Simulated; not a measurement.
# Au2Na4, PBE: a self-consistent calculation at fixed positions

Program: an electronic-structure code (development build), plane waves with its own PAW datasets. The cell is strained, with displaced atoms. It was generated, and needn't be a real material.

## Input

Lengths are in Å, energies in eV and positions fractional. Keys for the starting density, mixing and convergence are left out.

```yaml
crystal:
  lattice:
    - [0.033218, 0.018744, 5.652884]
    - [3.79156, -3.700645, 2.836163]
    - [3.814716, 3.75702, -2.791545]
  atoms:
    - { symbol: Au, position: [0.218436, 0.006276, 0.040126] }
    - { symbol: Au, position: [0.74929, 0.987691, 0.022648] }
    - { symbol: Na, position: [0.626471, 0.51676, 0.821368] }
    - { symbol: Na, position: [0.182784, 0.177621, 0.506523] }
    - { symbol: Na, position: [0.348292, 0.542375, 0.18583] }
    - { symbol: Na, position: [0.841584, 0.821779, 0.551464] }
kpoints:
  mp_grid: { grid: [4, 4, 4], shift: [0.5, 0.5, 0.5] }
magnetization:
  spin_polarized: false
scf:
  occupations: { method: fermi_dirac }
  lower_state_search: "off"
hamiltonian:
  pseudopotentials: { kind: paw }
  xc: pbe
basis:
  ecutwfc: 420
```

## Result

- Free energy: -32245.5588 eV per cell, -5374.2598 eV per atom (its zero depends on the PAW datasets)
- Energy extrapolated to zero smearing: -32245.5140 eV per cell
- Valence electrons: 74
- k-points at the start of the run: 32
- Spin: not polarised

Electrons near each atom are the smooth valence density's integral over a sphere (radii in Å: Au 1.40, Na 1.40). The spheres may overlap, only waves up to 11 Å⁻¹ are summed, and the values aren't ionic charges.

| Atom | Electrons |
|---|---|
| Au 1 | 17.80 |
| Au 2 | 17.78 |
| Na 3 | 8.26 |
| Na 4 | 8.27 |
| Na 5 | 8.31 |
| Na 6 | 8.27 |

Long-wave Fourier components of the smooth valence density, as its integral over the cell times exp(-iG·r), in electrons:

| h k l | d, Å | Re | Im |
|---|---|---|---|
| 0 0 1 | 5.372 | 23.1 | -3.70 |
| 0 1 0 | 5.292 | 23.9 | 3.55 |
| 1 1 0 | 4.562 | 2.95 | -0.34 |
| 1 0 0 | 4.523 | 0.45 | -1.03 |
| 1 0 -1 | 4.512 | 5.69 | 1.47 |
| 1 1 -1 | 4.495 | 7.67 | 2.47 |
| 0 1 1 | 3.803 | 14.5 | -2.42 |
| 0 1 -1 | 3.738 | 15.7 | 6.27 |
| 1 1 1 | 2.937 | 17.7 | -3.11 |
| 1 0 1 | 2.912 | -19.3 | 1.19 |
| 1 2 0 | 2.904 | -22.8 | 3.73 |
| 1 0 -2 | 2.903 | 19.8 | 4.66 |
| 1 -1 -1 | 2.885 | -14.7 | -1.93 |
| 1 1 -2 | 2.883 | -19.9 | -0.46 |

This state isn't known to be the ground state.
